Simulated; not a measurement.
# Ir12Hf4B16, a composed functional: a self-consistent calculation at fixed positions

Program: an electronic-structure code (development build), plane waves with its own PAW datasets. The cell is disordered. It was generated, and needn't be a real material.

## Input

Lengths are in Å, energies in eV and positions fractional. Keys for the starting density, mixing and convergence are left out.

```yaml
crystal:
  lattice:
    - [6.502742, 0.26177, -0.703209]
    - [0.024294, 8.092066, -0.580064]
    - [0.872756, 0.18936, 6.904046]
  atoms:
    - { symbol: Ir, position: [0.88588, 0.48662, 0.210276] }
    - { symbol: Ir, position: [0.589124, 0.138166, 0.699484] }
    - { symbol: Ir, position: [0.174144, 0.102562, 0.643761] }
    - { symbol: Ir, position: [0.040696, 0.229977, 0.345484] }
    - { symbol: Ir, position: [0.718661, 0.214229, 0.159569] }
    - { symbol: Ir, position: [0.322952, 0.014919, 0.306641] }
    - { symbol: Ir, position: [0.712345, 0.905218, 0.143372] }
    - { symbol: Ir, position: [0.410036, 0.450651, 0.454313] }
    - { symbol: Ir, position: [0.543615, 0.863034, 0.534173] }
    - { symbol: Ir, position: [0.896031, 0.055138, 0.885808] }
    - { symbol: Ir, position: [0.470313, 0.630166, 0.741837] }
    - { symbol: Ir, position: [0.374118, 0.810796, 0.032334] }
    - { symbol: Hf, position: [0.498556, 0.492891, 0.082834] }
    - { symbol: Hf, position: [0.161325, 0.288592, 0.979868] }
    - { symbol: Hf, position: [0.088759, 0.768658, 0.762661] }
    - { symbol: Hf, position: [0.791225, 0.407304, 0.600118] }
    - { symbol: B, position: [0.428833, 0.37079, 0.776779] }
    - { symbol: B, position: [0.77252, 0.018262, 0.423114] }
    - { symbol: B, position: [0.670858, 0.634242, 0.397313] }
    - { symbol: B, position: [0.417765, 0.073059, 0.018641] }
    - { symbol: B, position: [0.136813, 0.836729, 0.438368] }
    - { symbol: B, position: [0.950199, 0.71644, 0.071481] }
    - { symbol: B, position: [0.768362, 0.697024, 0.654478] }
    - { symbol: B, position: [0.813695, 0.371821, 0.934939] }
    - { symbol: B, position: [0.109959, 0.569837, 0.502989] }
    - { symbol: B, position: [0.731998, 0.659968, 0.925563] }
    - { symbol: B, position: [0.370647, 0.716163, 0.335196] }
    - { symbol: B, position: [0.523696, 0.199181, 0.408848] }
    - { symbol: B, position: [0.99869, 0.966567, 0.272304] }
    - { symbol: B, position: [0.115034, 0.66215, 0.269117] }
    - { symbol: B, position: [0.185135, 0.369172, 0.654853] }
    - { symbol: B, position: [0.871581, 0.780459, 0.424509] }
kpoints:
  mp_grid: { grid: [3, 3, 3], shift: [0.5, 0.0, 0.5] }
magnetization:
  spin_polarized: false
scf:
  occupations: { method: fermi_dirac }
  lower_state_search: "off"
hamiltonian:
  pseudopotentials: { kind: paw }
  xc: { exchange: r2scan, correlation: pbe }
basis:
  ecutwfc: 500
```

## Result

- Free energy: -208776.7065 eV per cell, -6524.2721 eV per atom (its zero depends on the PAW datasets)
- Energy extrapolated to zero smearing: -208776.4540 eV per cell
- Valence electrons: 356
- k-points at the start of the run: 14
- Spin: not polarised

Electrons near each atom are the smooth valence density's integral over a sphere (radii in Å: Ir 1.40, Hf 1.40, B 1.15). The spheres may overlap, only waves up to 11 Å⁻¹ are summed, and the values aren't ionic charges.

| Atom | Electrons |
|---|---|
| Ir 1 | 16.64 |
| Ir 2 | 16.35 |
| Ir 3 | 16.28 |
| Ir 4 | 16.52 |
| Ir 5 | 16.61 |
| Ir 6 | 16.76 |
| Ir 7 | 16.57 |
| Ir 8 | 16.59 |
| Ir 9 | 16.70 |
| Ir 10 | 16.34 |
| Ir 11 | 16.74 |
| Ir 12 | 16.47 |
| Hf 13 | 24.43 |
| Hf 14 | 24.32 |
| Hf 15 | 24.33 |
| Hf 16 | 24.26 |
| B 17 | 3.22 |
| B 18 | 3.05 |
| B 19 | 3.20 |
| B 20 | 2.82 |
| B 21 | 3.38 |
| B 22 | 3.12 |
| B 23 | 3.32 |
| B 24 | 3.02 |
| B 25 | 2.95 |
| B 26 | 2.92 |
| B 27 | 3.17 |
| B 28 | 3.14 |
| B 29 | 3.20 |
| B 30 | 3.30 |
| B 31 | 3.09 |
| B 32 | 3.10 |

Long-wave Fourier components of the smooth valence density, as its integral over the cell times exp(-iG·r), in electrons:

| h k l | d, Å | Re | Im |
|---|---|---|---|
| 0 1 0 | 8.095 | -5.51 | -21.4 |
| 0 0 1 | 6.953 | 7.74 | 4.22 |
| 1 0 0 | 6.536 | -14.2 | 1.73 |
| 0 1 -1 | 5.394 | 14.8 | -3.05 |
| 1 1 0 | 5.218 | 24.9 | -35.3 |
| 0 1 1 | 5.162 | -16.1 | 4.99 |
| 1 -1 0 | 4.962 | 3.64 | 11.9 |
| 1 0 1 | 4.814 | 15.2 | 4.92 |
| 1 0 -1 | 4.713 | -6.88 | -15.4 |
| 1 1 -1 | 4.197 | 25.4 | -5.83 |
| 1 1 1 | 4.151 | -2.13 | 36.3 |
| 1 -1 1 | 4.125 | 31.8 | 27.0 |
| 0 2 0 | 4.047 | 0.21 | 17.5 |
| 1 -1 -1 | 3.959 | 4.79 | 23.9 |

This state isn't known to be the ground state.
